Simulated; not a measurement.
# Ge4Bi2S4, r2SCAN with spin-orbit coupling: a self-consistent calculation at fixed positions

Program: an electronic-structure code (development build), plane waves with its own PAW datasets. The cell is a known structure type with other elements put in, then strained and with its atoms displaced. It was generated, and needn't be a real material.

## Input

Lengths are in Å, energies in eV and positions fractional. Keys for the starting density, mixing and convergence are left out.

```yaml
crystal:
  lattice:
    - [0.011523, 3.91504, 0.015333]
    - [5.389808, -1.941876, 0.013021]
    - [-0.085058, 1.913632, -11.301345]
  atoms:
    - { symbol: Ge, position: [0.961003, 0.730305, 0.828837] }
    - { symbol: Ge, position: [0.034174, 0.261404, 0.178146] }
    - { symbol: Ge, position: [0.806747, 0.218465, 0.600335] }
    - { symbol: Ge, position: [0.19774, 0.777009, 0.394219] }
    - { symbol: Bi, position: [0.395787, 0.778312, 0.9894] }
    - { symbol: Bi, position: [0.604925, 0.22931, 0.017052] }
    - { symbol: S, position: [0.202985, 0.182146, 0.766986] }
    - { symbol: S, position: [0.800607, 0.825451, 0.237317] }
    - { symbol: S, position: [0.608172, 0.775869, 0.591013] }
    - { symbol: S, position: [0.402972, 0.220726, 0.412923] }
kpoints:
  mp_grid: { grid: [5, 4, 2], shift: [0.5, 0.0, 0.0] }
magnetization:
  noncollinear: true
  spin_orbit: true
scf:
  occupations: { method: gaussian, width: 0.1942 }
hamiltonian:
  pseudopotentials: { kind: paw_fr }
  xc: r2scan
basis:
  ecutwfc: 500
```

## Result

- Free energy: -45573.8385 eV per cell, -4557.3839 eV per atom (its zero depends on the PAW datasets)
- Energy extrapolated to zero smearing: -45573.7729 eV per cell
- Valence electrons: 110
- k-points at the start of the run: 22
- Spin: spinor wavefunctions, with every site's spin moment under 0.01 μB

Electrons near each atom are the smooth valence density's integral over a sphere (radii in Å: Ge 1.40, Bi 1.40, S 1.32). The spheres may overlap, only waves up to 11 Å⁻¹ are summed, and the values aren't ionic charges.

| Atom | Electrons |
|---|---|
| Ge 1 | 12.68 |
| Ge 2 | 12.72 |
| Ge 3 | 12.50 |
| Ge 4 | 12.51 |
| Bi 5 | 13.17 |
| Bi 6 | 13.16 |
| S 7 | 5.16 |
| S 8 | 5.23 |
| S 9 | 5.13 |
| S 10 | 5.14 |

Long-wave Fourier components of the smooth valence density, as its integral over the cell times exp(-iG·r), in electrons:

| h k l | d, Å | Re | Im |
|---|---|---|---|
| 0 0 1 | 11.308 | 10.4 | -1.10 |
| 0 0 2 | 5.654 | 11.1 | 0.03 |
| 0 1 0 | 5.395 | 11.3 | -0.16 |
| 0 1 -1 | 4.892 | 3.68 | 1.11 |
| 0 1 1 | 4.847 | -7.58 | -0.13 |
| 0 1 -2 | 3.927 | 36.4 | 0.80 |
| 0 1 2 | 3.880 | -30.9 | -0.61 |
| 0 0 3 | 3.769 | 4.09 | 0.69 |
| 1 0 0 | 3.646 | 9.29 | 0.41 |
| 1 0 1 | 3.632 | -17.3 | -0.06 |
| 1 -1 0 | 3.628 | -19.2 | 0.14 |
| 1 -1 1 | 3.624 | 9.05 | -0.42 |
| 1 0 -1 | 3.327 | 4.84 | -0.10 |
| 1 -1 -1 | 3.307 | -7.91 | -1.60 |

This state isn't known to be the ground state.
